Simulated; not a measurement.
# Sr3O8P2, r2SCAN: a self-consistent calculation at fixed positions

Program: an electronic-structure code (development build), plane waves with its own PAW datasets. The cell is a known structure type with other elements put in, at an estimated volume. It was generated, and needn't be a real material.

## Input

Lengths are in Å, energies in eV and positions fractional. Keys for the starting density, mixing and convergence are left out.

```yaml
crystal:
  lattice:
    - [1.991882, -5.111546, 0.0]
    - [1.991882, -2.16767, -4.629159]
    - [5.562659, 5.111546, 0.0]
  atoms:
    - { symbol: Sr, position: [0.416, 0.792, 0.624] }
    - { symbol: Sr, position: [0.584, 0.208, 0.376] }
    - { symbol: O, position: [0.674, 0.663, 0.011] }
    - { symbol: O, position: [0.326, 0.337, 0.989] }
    - { symbol: Sr, position: [0.0, 0.0, 0.0] }
    - { symbol: O, position: [0.027, 0.258, 0.312] }
    - { symbol: O, position: [0.027, 0.715, 0.312] }
    - { symbol: O, position: [0.57, 0.715, 0.312] }
    - { symbol: O, position: [0.973, 0.742, 0.688] }
    - { symbol: O, position: [0.43, 0.285, 0.688] }
    - { symbol: O, position: [0.973, 0.285, 0.688] }
    - { symbol: P, position: [0.824, 0.588, 0.236] }
    - { symbol: P, position: [0.176, 0.412, 0.764] }
kpoints:
  mp_grid: { grid: [4, 4, 3], shift: [0.0, 0.0, 0.0] }
magnetization:
  spin_polarized: false
scf:
  occupations: { method: fermi_dirac }
  lower_state_search: "off"
hamiltonian:
  pseudopotentials: { kind: paw }
  xc: r2scan
basis:
  ecutwfc: 500
```

## Result

- Free energy: -16752.1400 eV per cell, -1288.6262 eV per atom (its zero depends on the PAW datasets)
- Energy extrapolated to zero smearing: -16752.1400 eV per cell
- Valence electrons: 88
- k-points at the start of the run: 17
- Spin: not polarised

Electrons near each atom are the smooth valence density's integral over a sphere (radii in Å: Sr 1.40, O 0.95, P 1.39). The spheres may overlap, only waves up to 11 Å⁻¹ are summed, and the values aren't ionic charges.

| Atom | Electrons |
|---|---|
| Sr 1 | 7.97 |
| Sr 2 | 7.97 |
| O 3 | 5.89 |
| O 4 | 5.89 |
| Sr 5 | 7.91 |
| O 6 | 5.93 |
| O 7 | 5.93 |
| O 8 | 5.93 |
| O 9 | 5.93 |
| O 10 | 5.93 |
| O 11 | 5.93 |
| P 12 | 9.84 |
| P 13 | 9.84 |

Long-wave Fourier components of the smooth valence density, as its integral over the cell times exp(-iG·r), in electrons:

| h k l | d, Å | Re | Im |
|---|---|---|---|
| 0 0 1 | 6.859 | -4.39 | 0.00 |
| 1 1 0 | 4.629 | -5.66 | 0.00 |
| 0 1 0 | 4.629 | -5.66 | 0.00 |
| 1 0 -1 | 4.629 | -5.66 | 0.00 |
| 1 0 0 | 4.313 | 4.22 | 0.00 |
| 1 1 -1 | 4.313 | 4.22 | 0.00 |
| 0 1 1 | 4.313 | 4.22 | 0.00 |
| 0 1 -1 | 3.490 | -4.29 | 0.00 |
| 1 1 1 | 3.490 | -4.29 | 0.00 |
| 1 0 -2 | 3.490 | -4.29 | 0.00 |
| 0 0 2 | 3.429 | -9.57 | 0.00 |
| 0 1 2 | 3.111 | 10.4 | 0.00 |
| 1 0 1 | 3.111 | 10.4 | 0.00 |
| 1 1 -2 | 3.111 | 10.4 | 0.00 |

This state isn't known to be the ground state.
